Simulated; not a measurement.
# Os, PBE: a self-consistent calculation at fixed positions

Program: an electronic-structure code (development build), plane waves with its own PAW datasets. The system is an isolated atom, molecule or cluster in a periodic box.

## Input

Lengths are in Å, energies in eV and positions fractional. Keys for the starting density, mixing and convergence are left out.

```yaml
crystal:
  lattice:
    - [8.056655, 0.0, 0.0]
    - [0.0, 8.056655, 0.0]
    - [0.0, 0.0, 8.056655]
  atoms:
    - { symbol: Os, position: [0.5, 0.5, 0.5], spin: 4.0 }
kpoints:
  mp_grid: { grid: [1, 1, 1], shift: [0.0, 0.0, 0.0] }
magnetization:
  spin_polarized: true
scf:
  occupations: { method: fermi_dirac, width: 0.0353 }
hamiltonian:
  pseudopotentials: { kind: paw }
  xc: pbe
basis:
  ecutwfc: 420
```

## Result

- Free energy: -11376.1903 eV per cell, -11376.1903 eV per atom (its zero depends on the PAW datasets)
- Energy extrapolated to zero smearing: -11376.1658 eV per cell
- Valence electrons: 16
- k-points at the start of the run: 1
- Spin: collinear
- Total spin moment of the cell: about 4.0 μB

Electrons near each atom are the smooth valence density's integral over a sphere (radii in Å: Os 1.40). The spheres may overlap, only waves up to 11 Å⁻¹ are summed, and the values aren't ionic charges. The spin moments are the program's own, from other spheres that don't overlap.

| Atom | Electrons | Spin moment, μB |
|---|---|---|
| Os 1 | 14.00 | 4.01 |

Long-wave Fourier components of the smooth valence density, as its integral over the cell times exp(-iG·r), in electrons:

| h k l | d, Å | Re | Im |
|---|---|---|---|
| 0 0 1 | 8.057 | -14.5 | 0.00 |
| 0 1 0 | 8.057 | -14.5 | 0.00 |
| 1 0 0 | 8.057 | -14.5 | 0.00 |
| 0 1 1 | 5.697 | 13.3 | 0.00 |
| 0 1 -1 | 5.697 | 13.3 | 0.00 |
| 1 0 1 | 5.697 | 13.3 | 0.00 |
| 1 0 -1 | 5.697 | 13.3 | 0.00 |
| 1 1 0 | 5.697 | 13.3 | 0.00 |
| 1 -1 0 | 5.697 | 13.3 | 0.00 |
| 1 1 1 | 4.652 | -12.2 | 0.00 |
| 1 1 -1 | 4.652 | -12.2 | 0.00 |
| 1 -1 1 | 4.652 | -12.2 | 0.00 |
| 1 -1 -1 | 4.652 | -12.2 | 0.00 |
| 0 0 2 | 4.028 | 11.3 | 0.00 |

This state isn't known to be the ground state.
